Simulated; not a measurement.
# O4F8, r2SCAN: a self-consistent calculation at fixed positions

Program: an electronic-structure code (development build), plane waves with its own PAW datasets. The cell is a known structure type with other elements put in, at an estimated volume, with no exact symmetry. It was generated, and needn't be a real material.

## Input

Lengths are in Å, energies in eV and positions fractional. Keys for the starting density, mixing and convergence are left out.

```yaml
crystal:
  lattice:
    - [-0.06464048, 5.42360616, 0.11771073]
    - [5.23617707, -0.06464048, -0.01214632]
    - [2.59460509, 2.59384093, -3.67571083]
  atoms:
    - { symbol: O, position: [0.350796, 0.110045, 0.794414] }
    - { symbol: O, position: [0.102079, 0.365786, 0.274243] }
    - { symbol: O, position: [0.653226, 0.887407, 0.209446] }
    - { symbol: O, position: [0.899393, 0.658516, 0.697267] }
    - { symbol: F, position: [0.601259, 0.207029, 0.609977] }
    - { symbol: F, position: [0.225874, 0.282509, 0.120731] }
    - { symbol: F, position: [0.296926, 0.206738, 0.582116] }
    - { symbol: F, position: [0.207029, 0.578253, 0.085045] }
    - { symbol: F, position: [0.3797, 0.809739, 0.387302] }
    - { symbol: F, position: [0.820954, 0.353298, 0.890126] }
    - { symbol: F, position: [0.709932, 0.795154, 0.413847] }
    - { symbol: F, position: [0.798625, 0.703872, 0.880122] }
kpoints:
  mp_grid: { grid: [4, 4, 5], shift: [0.0, 0.5, 0.5] }
magnetization:
  spin_polarized: false
scf:
  occupations: { method: fermi_dirac }
  lower_state_search: "off"
hamiltonian:
  pseudopotentials: { kind: paw }
  xc: r2scan
basis:
  ecutwfc: 500
```

## Result

- Free energy: -8683.5353 eV per cell, -723.6279 eV per atom (its zero depends on the PAW datasets)
- Energy extrapolated to zero smearing: -8683.5353 eV per cell
- Valence electrons: 80
- k-points at the start of the run: 40
- Spin: not polarised

Electrons near each atom are the smooth valence density's integral over a sphere (radii in Å: O 0.95, F 0.96). The spheres may overlap, only waves up to 11 Å⁻¹ are summed, and the values aren't ionic charges.

| Atom | Electrons |
|---|---|
| O 1 | 7.43 |
| O 2 | 9.18 |
| O 3 | 7.10 |
| O 4 | 7.68 |
| F 5 | 7.51 |
| F 6 | 7.95 |
| F 7 | 7.43 |
| F 8 | 8.56 |
| F 9 | 7.15 |
| F 10 | 7.00 |
| F 11 | 7.48 |
| F 12 | 8.02 |

Long-wave Fourier components of the smooth valence density, as its integral over the cell times exp(-iG·r), in electrons:

| h k l | d, Å | Re | Im |
|---|---|---|---|
| 1 0 0 | 4.478 | -3.28 | -1.11 |
| 1 0 1 | 4.292 | 0.15 | -0.21 |
| 0 1 1 | 4.291 | -3.51 | -1.66 |
| 0 1 0 | 4.276 | -3.11 | -1.93 |
| 1 -1 0 | 3.811 | 1.10 | 0.53 |
| 0 0 1 | 3.726 | -0.75 | 0.28 |
| 1 1 1 | 3.720 | 0.37 | 1.96 |
| 1 -1 -1 | 2.711 | -27.2 | 4.20 |
| 2 0 1 | 2.709 | -25.1 | 2.59 |
| 1 1 0 | 2.670 | -27.3 | 1.54 |
| 1 -1 1 | 2.620 | 24.6 | 1.91 |
| 0 2 1 | 2.618 | 27.6 | -3.69 |
| 1 1 2 | 2.597 | 27.9 | 3.68 |
| 2 -1 0 | 2.339 | 6.97 | 0.67 |

This state isn't known to be the ground state.
